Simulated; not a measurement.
# Cu4O8H4, PBE +U: a self-consistent calculation at fixed positions

Program: an electronic-structure code (development build), plane waves with its own PAW datasets. The cell is a known structure type with other elements put in, at an estimated volume. It was generated, and needn't be a real material.

## Input

Lengths are in Å, energies in eV and positions fractional. Keys for the starting density, mixing and convergence are left out.

```yaml
crystal:
  lattice:
    - [9.96996258, 0.0, 0.0]
    - [0.0, 3.02450641, 0.0]
    - [0.0, 0.0, 4.60962758]
  atoms:
    - { symbol: Cu, position: [0.853, 0.25, 0.0482], spin: 1.0 }
    - { symbol: Cu, position: [0.647, 0.75, 0.5482], spin: -1.0 }
    - { symbol: Cu, position: [0.353, 0.25, 0.4518], spin: 1.0 }
    - { symbol: Cu, position: [0.147, 0.75, 0.9518], spin: -1.0 }
    - { symbol: O, position: [0.201, 0.25, 0.7031], spin: 0.0 }
    - { symbol: O, position: [0.299, 0.75, 0.2031], spin: 0.0 }
    - { symbol: O, position: [0.701, 0.25, 0.7969], spin: 0.0 }
    - { symbol: O, position: [0.799, 0.75, 0.2969], spin: 0.0 }
    - { symbol: O, position: [0.052, 0.25, 0.2039], spin: 0.0 }
    - { symbol: O, position: [0.448, 0.75, 0.7039], spin: 0.0 }
    - { symbol: O, position: [0.552, 0.25, 0.2961], spin: 0.0 }
    - { symbol: O, position: [0.948, 0.75, 0.7961], spin: 0.0 }
    - { symbol: H, position: [0.0826, 0.25, 0.4055], spin: 0.0 }
    - { symbol: H, position: [0.4174, 0.75, 0.9055], spin: 0.0 }
    - { symbol: H, position: [0.5826, 0.25, 0.0945], spin: 0.0 }
    - { symbol: H, position: [0.9174, 0.75, 0.5945], spin: 0.0 }
kpoints:
  mp_grid: { grid: [2, 6, 4], shift: [0.5, 0.0, 0.5] }
magnetization:
  spin_polarized: true
scf:
  occupations: { method: fermi_dirac }
hamiltonian:
  pseudopotentials: { kind: paw }
  xc: pbe
  hubbard:
    projectors: all-electron-ortho-atomic
    sites: [{ species: Cu, l: d, u_eff: 2.7 }]
basis:
  ecutwfc: 420
```

## Result

- Free energy: -31089.5429 eV per cell, -1943.0964 eV per atom (its zero depends on the PAW datasets)
- Energy extrapolated to zero smearing: -31089.4878 eV per cell
- Valence electrons: 128
- k-points at the start of the run: 8
- Spin: collinear
- Total spin moment of the cell: about 0.0 μB

Electrons near each atom are the smooth valence density's integral over a sphere (radii in Å: Cu 1.40, O 0.95, H 0.66). The spheres may overlap, only waves up to 11 Å⁻¹ are summed, and the values aren't ionic charges. The spin moments are the program's own, from other spheres that don't overlap.

| Atom | Electrons | Spin moment, μB |
|---|---|---|
| Cu 1 | 18.98 | 0.71 |
| Cu 2 | 18.98 | -0.71 |
| Cu 3 | 18.98 | 0.71 |
| Cu 4 | 18.98 | -0.71 |
| O 5 | 5.58 | -0.15 |
| O 6 | 5.58 | 0.15 |
| O 7 | 5.58 | -0.15 |
| O 8 | 5.58 | 0.15 |
| O 9 | 5.78 | -0.05 |
| O 10 | 5.78 | 0.05 |
| O 11 | 5.78 | -0.05 |
| O 12 | 5.78 | 0.05 |
| H 13 | 1.03 | 0.00 |
| H 14 | 1.03 | 0.00 |
| H 15 | 1.03 | 0.00 |
| H 16 | 1.03 | 0.00 |

Long-wave Fourier components of the smooth valence density, as its integral over the cell times exp(-iG·r), in electrons:

| h k l | d, Å | Re | Im |
|---|---|---|---|
| 2 0 0 | 4.985 | -17.4 | 0.00 |
| 1 0 1 | 4.184 | 39.0 | 0.00 |
| 1 0 -1 | 4.184 | 39.0 | 0.00 |
| 2 0 1 | 3.384 | 15.5 | 0.00 |
| 2 0 -1 | 3.384 | -15.5 | 0.00 |
| 3 0 1 | 2.696 | -42.1 | 0.00 |
| 3 0 -1 | 2.696 | -42.1 | 0.00 |
| 2 1 0 | 2.586 | 31.1 | 0.00 |
| 2 -1 0 | 2.586 | -31.1 | 0.00 |
| 0 1 1 | 2.529 | -16.8 | 0.00 |
| 0 1 -1 | 2.529 | 16.8 | 0.00 |
| 4 0 0 | 2.493 | -36.3 | 0.00 |
| 1 1 1 | 2.451 | 43.0 | 0.00 |
| 1 1 -1 | 2.451 | 43.0 | 0.00 |

This state isn't known to be the ground state.
